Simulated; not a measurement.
# Sn2Ta2Ca2, r2SCAN: a self-consistent calculation at fixed positions

Program: an electronic-structure code (development build), plane waves with its own PAW datasets. The cell is a known structure type with other elements put in, at an estimated volume. It was generated, and needn't be a real material.

## Input

Lengths are in Å, energies in eV and positions fractional. Keys for the starting density, mixing and convergence are left out.

```yaml
crystal:
  lattice:
    - [4.634845, 0.0, 0.0]
    - [0.0, 4.634845, 0.0]
    - [0.0, 0.0, 7.751238]
  atoms:
    - { symbol: Sn, position: [0.25, 0.25, 0.7285] }
    - { symbol: Sn, position: [0.75, 0.75, 0.2715] }
    - { symbol: Ta, position: [0.75, 0.25, 0.5] }
    - { symbol: Ta, position: [0.25, 0.75, 0.5] }
    - { symbol: Ca, position: [0.25, 0.25, 0.1678] }
    - { symbol: Ca, position: [0.75, 0.75, 0.8322] }
kpoints:
  mp_grid: { grid: [4, 4, 3], shift: [0.0, 0.0, 0.5] }
magnetization:
  spin_polarized: false
scf:
  occupations: { method: fermi_dirac }
  lower_state_search: "off"
hamiltonian:
  pseudopotentials: { kind: paw }
  xc: r2scan
basis:
  ecutwfc: 500
```

## Result

- Free energy: -35610.0719 eV per cell, -5935.0120 eV per atom (its zero depends on the PAW datasets)
- Energy extrapolated to zero smearing: -35609.9823 eV per cell
- Valence electrons: 74
- k-points at the start of the run: 12
- Spin: not polarised

Electrons near each atom are the smooth valence density's integral over a sphere (radii in Å: Sn 1.40, Ta 1.40, Ca 1.40). The spheres may overlap, only waves up to 11 Å⁻¹ are summed, and the values aren't ionic charges.

| Atom | Electrons |
|---|---|
| Sn 1 | 12.44 |
| Sn 2 | 12.44 |
| Ta 3 | 10.93 |
| Ta 4 | 10.93 |
| Ca 5 | 8.37 |
| Ca 6 | 8.37 |

Long-wave Fourier components of the smooth valence density, as its integral over the cell times exp(-iG·r), in electrons:

| h k l | d, Å | Re | Im |
|---|---|---|---|
| 0 0 1 | 7.751 | -17.9 | 0.00 |
| 0 1 1 | 3.978 | 8.11 | 0.00 |
| 0 1 -1 | 3.978 | -8.11 | 0.00 |
| 1 0 1 | 3.978 | 8.11 | 0.00 |
| 1 0 -1 | 3.978 | -8.11 | 0.00 |
| 0 0 2 | 3.876 | -9.36 | 0.00 |
| 1 1 0 | 3.277 | -15.4 | 0.00 |
| 1 -1 0 | 3.277 | 15.4 | 0.00 |
| 1 1 1 | 3.019 | -16.4 | 0.00 |
| 1 1 -1 | 3.019 | -16.4 | 0.00 |
| 1 -1 1 | 3.019 | 16.4 | 0.00 |
| 1 -1 -1 | 3.019 | 16.4 | 0.00 |
| 0 1 2 | 2.973 | -13.6 | 0.00 |
| 0 1 -2 | 2.973 | 13.6 | 0.00 |

This state isn't known to be the ground state.
